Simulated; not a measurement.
# Zr3Pd3Sb3, r2SCAN: a self-consistent calculation at fixed positions

Program: an electronic-structure code (development build), plane waves with its own PAW datasets. The cell is a known structure type with other elements put in, then strained and with its atoms displaced. It was generated, and needn't be a real material.

## Input

Lengths are in Å, energies in eV and positions fractional. Keys for the starting density, mixing and convergence are left out.

```yaml
crystal:
  lattice:
    - [7.299788, 0.106517, 0.008399]
    - [-3.557647, 6.163106, 0.068068]
    - [0.004046, 0.040195, 3.562584]
  atoms:
    - { symbol: Zr, position: [0.578576, 0.990899, 0.499365] }
    - { symbol: Zr, position: [0.41821, 0.410357, 0.492114] }
    - { symbol: Zr, position: [0.002157, 0.5855, 0.49704] }
    - { symbol: Pd, position: [0.333339, 0.672186, 2.7e-05] }
    - { symbol: Pd, position: [0.671839, 0.334658, 0.99691] }
    - { symbol: Sb, position: [0.245872, 0.002857, 0.995759] }
    - { symbol: Sb, position: [0.744336, 0.746571, 0.011631] }
    - { symbol: Sb, position: [0.995343, 0.237662, 0.006477] }
    - { symbol: Pd, position: [0.004485, 0.004832, 0.491559] }
kpoints:
  mp_grid: { grid: [3, 3, 5], shift: [0.0, 0.5, 0.0] }
magnetization:
  spin_polarized: false
scf:
  occupations: { method: fermi_dirac }
  lower_state_search: "off"
hamiltonian:
  pseudopotentials: { kind: paw }
  xc: r2scan
basis:
  ecutwfc: 500
```

## Result

- Free energy: -53042.3488 eV per cell, -5893.5943 eV per atom (its zero depends on the PAW datasets)
- Energy extrapolated to zero smearing: -53042.2334 eV per cell
- Valence electrons: 135
- k-points at the start of the run: 23
- Spin: not polarised

Electrons near each atom are the smooth valence density's integral over a sphere (radii in Å: Zr 1.40, Pd 1.40, Sb 1.40). The spheres may overlap, only waves up to 11 Å⁻¹ are summed, and the values aren't ionic charges.

| Atom | Electrons |
|---|---|
| Zr 1 | 10.07 |
| Zr 2 | 10.07 |
| Zr 3 | 10.05 |
| Pd 4 | 17.65 |
| Pd 5 | 17.64 |
| Sb 6 | 13.51 |
| Sb 7 | 13.46 |
| Sb 8 | 13.54 |
| Pd 9 | 18.13 |

Long-wave Fourier components of the smooth valence density, as its integral over the cell times exp(-iG·r), in electrons:

| h k l | d, Å | Re | Im |
|---|---|---|---|
| 1 0 0 | 6.375 | 5.75 | -0.13 |
| 1 -1 0 | 6.213 | 6.12 | -0.14 |
| 0 1 0 | 6.213 | 6.95 | 0.01 |
| 2 -1 0 | 3.649 | 20.4 | 6.19 |
| 1 1 0 | 3.649 | 21.7 | -9.70 |
| 0 0 1 | 3.562 | 22.2 | -1.85 |
| 1 -2 0 | 3.558 | 21.9 | -3.57 |
| 2 0 0 | 3.188 | 2.99 | -0.91 |
| 1 0 1 | 3.127 | -9.41 | 0.04 |
| 0 1 1 | 3.121 | -9.32 | 0.06 |
| 2 -2 0 | 3.107 | 4.07 | -0.50 |
| 0 2 0 | 3.107 | 2.00 | -1.47 |
| 1 -1 -1 | 3.103 | -10.9 | 1.81 |
| 1 0 -1 | 3.092 | -10.5 | 1.88 |

This state isn't known to be the ground state.
